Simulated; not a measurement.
# Cr2F6, r2SCAN: a self-consistent calculation at fixed positions

Program: an electronic-structure code (development build), plane waves with its own PAW datasets. The cell is strained, with displaced atoms. It was generated, and needn't be a real material.

## Input

Lengths are in Å, energies in eV and positions fractional. Keys for the starting density, mixing and convergence are left out.

```yaml
crystal:
  lattice:
    - [4.631751, 0.10802, -0.063037]
    - [-2.222327, 3.901209, -0.018348]
    - [-0.122148, -2.691418, 4.540007]
  atoms:
    - { symbol: Cr, position: [0.00206, 0.98696, 0.02908], spin: 3.0 }
    - { symbol: Cr, position: [0.514059, 0.048396, 0.532672], spin: -3.0 }
    - { symbol: F, position: [0.918659, 0.462505, 0.718184] }
    - { symbol: F, position: [0.252628, 0.174645, 0.777542] }
    - { symbol: F, position: [0.608716, 0.86036, 0.744752] }
    - { symbol: F, position: [0.132695, 0.508414, 0.268147] }
    - { symbol: F, position: [0.732343, 0.852293, 0.219436] }
    - { symbol: F, position: [0.392592, 0.163347, 0.233202] }
kpoints:
  mp_grid: { grid: [5, 5, 4], shift: [0.5, 0.0, 0.5] }
magnetization:
  spin_polarized: true
scf:
  occupations: { method: fermi_dirac }
hamiltonian:
  pseudopotentials: { kind: paw }
  xc: r2scan
basis:
  ecutwfc: 500
```

## Result

- Free energy: -11629.1446 eV per cell, -1453.6431 eV per atom (its zero depends on the PAW datasets)
- Energy extrapolated to zero smearing: -11629.1446 eV per cell
- Valence electrons: 70
- k-points at the start of the run: 50
- Spin: collinear
- Total spin moment of the cell: about 0.0 μB

Electrons near each atom are the smooth valence density's integral over a sphere (radii in Å: Cr 1.40, F 0.96). The spheres may overlap, only waves up to 11 Å⁻¹ are summed, and the values aren't ionic charges. The spin moments are the program's own, from other spheres that don't overlap.

| Atom | Electrons | Spin moment, μB |
|---|---|---|
| Cr 1 | 15.33 | 2.08 |
| Cr 2 | 14.75 | -2.13 |
| F 3 | 6.86 | -0.05 |
| F 4 | 6.78 | -0.02 |
| F 5 | 6.82 | -0.01 |
| F 6 | 6.82 | -0.01 |
| F 7 | 6.86 | 0.06 |
| F 8 | 6.89 | 0.04 |

Long-wave Fourier components of the smooth valence density, as its integral over the cell times exp(-iG·r), in electrons:

| h k l | d, Å | Re | Im |
|---|---|---|---|
| 0 0 1 | 4.505 | 0.85 | 0.23 |
| 1 0 0 | 3.865 | -0.78 | -0.77 |
| 0 1 -1 | 3.817 | 0.95 | 3.08 |
| 1 -1 0 | 3.770 | 0.57 | 0.79 |
| 1 0 -1 | 3.546 | 20.9 | 0.78 |
| 0 1 0 | 3.376 | 20.5 | -4.21 |
| 1 -1 1 | 3.372 | 23.2 | -4.53 |
| 0 1 -2 | 2.598 | 12.6 | 6.56 |
| 1 -1 -1 | 2.571 | 18.1 | 4.71 |
| 1 0 1 | 2.557 | 11.8 | -3.07 |
| 1 1 -1 | 2.336 | 0.79 | 1.81 |
| 2 -1 0 | 2.313 | 0.25 | 0.02 |
| 1 0 -2 | 2.290 | -3.70 | 1.16 |
| 0 0 2 | 2.252 | -12.1 | -7.89 |

This state isn't known to be the ground state.
